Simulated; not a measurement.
# La2S2F, r2SCAN: a self-consistent calculation at fixed positions

Program: an electronic-structure code (development build), plane waves with its own PAW datasets. The cell is a crystal's, with a point defect. It was generated, and needn't be a real material.

## Input

Lengths are in Å, energies in eV and positions fractional. Keys for the starting density, mixing and convergence are left out.

```yaml
crystal:
  lattice:
    - [-3.087379, -0.071356, 2.924168]
    - [3.059273, 0.043175, 2.896061]
    - [0.114531, 5.90911, -0.028181]
  atoms:
    - { symbol: La, position: [0.978411, 0.017198, 0.018029] }
    - { symbol: La, position: [0.505874, 0.536719, 0.502153] }
    - { symbol: S, position: [0.018229, 0.950697, 0.507102] }
    - { symbol: S, position: [0.504234, 0.557624, 0.977234] }
    - { symbol: F, position: [0.088359, 0.562087, 0.287392] }
kpoints:
  mp_grid: { grid: [4, 4, 3], shift: [0.5, 0.5, 0.5] }
magnetization:
  spin_polarized: false
scf:
  occupations: { method: fermi_dirac }
  lower_state_search: "off"
hamiltonian:
  pseudopotentials: { kind: paw }
  xc: r2scan
basis:
  ecutwfc: 500
```

## Result

- Free energy: -15160.1191 eV per cell, -3032.0238 eV per atom (its zero depends on the PAW datasets)
- Energy extrapolated to zero smearing: -15160.0921 eV per cell
- Valence electrons: 41
- k-points at the start of the run: 24
- Spin: not polarised

Electrons near each atom are the smooth valence density's integral over a sphere (radii in Å: La 1.40, S 1.32, F 0.96). The spheres may overlap, only waves up to 11 Å⁻¹ are summed, and the values aren't ionic charges.

| Atom | Electrons |
|---|---|
| La 1 | 8.19 |
| La 2 | 8.31 |
| S 3 | 5.55 |
| S 4 | 5.49 |
| F 5 | 6.84 |

Long-wave Fourier components of the smooth valence density, as its integral over the cell times exp(-iG·r), in electrons:

| h k l | d, Å | Re | Im |
|---|---|---|---|
| 0 0 1 | 5.906 | -1.65 | -6.24 |
| 1 0 0 | 4.244 | 5.15 | -2.53 |
| 0 1 0 | 4.206 | -5.51 | 5.82 |
| 1 0 -1 | 3.502 | 5.04 | 7.49 |
| 0 1 1 | 3.457 | 6.55 | 2.31 |
| 0 1 -1 | 3.395 | 2.78 | -6.28 |
| 1 0 1 | 3.394 | -0.96 | -4.04 |
| 1 -1 0 | 3.071 | 7.97 | 2.53 |
| 0 0 2 | 2.953 | 7.98 | 1.94 |
| 1 1 0 | 2.910 | 9.08 | 2.96 |
| 1 -1 -1 | 2.768 | 0.29 | -3.49 |
| 1 -1 1 | 2.684 | 1.98 | 6.52 |
| 1 1 -1 | 2.620 | -3.53 | -4.18 |
| 1 1 1 | 2.601 | 4.69 | 1.74 |

This state isn't known to be the ground state.
